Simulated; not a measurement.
# Bi2P2, PBE: a self-consistent calculation at fixed positions

Program: an electronic-structure code (development build), plane waves with its own PAW datasets. The cell is a slab in vacuum. It was generated, and needn't be a real material.

## Input

Lengths are in Å, energies in eV and positions fractional. Keys for the starting density, mixing and convergence are left out.

```yaml
crystal:
  lattice:
    - [4.524032, 0.0, 0.0]
    - [0.021308, -6.416406, 0.0]
    - [0.0, 0.0, 18.2968912]
  atoms:
    - { symbol: Bi, position: [0.245246, 0.242808, 0.44355008] }
    - { symbol: Bi, position: [0.754011, 0.756861, 0.56309596] }
    - { symbol: P, position: [0.753278, 0.500264, 0.43690404] }
    - { symbol: P, position: [0.243061, 0.00366, 0.55632622] }
kpoints:
  mp_grid: { grid: [4, 3, 1], shift: [0.5, 0.0, 0.0] }
magnetization:
  spin_polarized: false
scf:
  occupations: { method: fermi_dirac }
hamiltonian:
  pseudopotentials: { kind: paw }
  xc: pbe
basis:
  ecutwfc: 420
```

## Result

- Free energy: -26302.4804 eV per cell, -6575.6201 eV per atom (its zero depends on the PAW datasets)
- Energy extrapolated to zero smearing: -26302.4762 eV per cell
- Valence electrons: 40
- k-points at the start of the run: 6
- Spin: not polarised

Electrons near each atom are the smooth valence density's integral over a sphere (radii in Å: Bi 1.40, P 1.39). The spheres may overlap, only waves up to 11 Å⁻¹ are summed, and the values aren't ionic charges.

| Atom | Electrons |
|---|---|
| Bi 1 | 12.77 |
| Bi 2 | 12.71 |
| P 3 | 4.15 |
| P 4 | 4.31 |

Long-wave Fourier components of the smooth valence density, as its integral over the cell times exp(-iG·r), in electrons:

| h k l | d, Å | Re | Im |
|---|---|---|---|
| 0 0 1 | 18.297 | -36.3 | 0.36 |
| 0 0 2 | 9.148 | 26.7 | -0.54 |
| 0 1 0 | 6.416 | 1.13 | -0.10 |
| 0 0 3 | 6.099 | -14.0 | 0.44 |
| 0 1 1 | 6.055 | -10.1 | 3.23 |
| 0 1 -1 | 6.055 | 7.90 | -2.67 |
| 0 1 2 | 5.253 | 16.8 | -5.73 |
| 0 1 -2 | 5.253 | -14.9 | 4.28 |
| 0 0 4 | 4.574 | 1.97 | -0.07 |
| 1 0 0 | 4.524 | 0.81 | -0.04 |
| 0 1 3 | 4.421 | -20.0 | 6.90 |
| 0 1 -3 | 4.421 | 18.5 | -4.46 |
| 1 0 1 | 4.392 | -6.25 | 0.26 |
| 1 0 -1 | 4.392 | 4.78 | 0.22 |

This state isn't known to be the ground state.
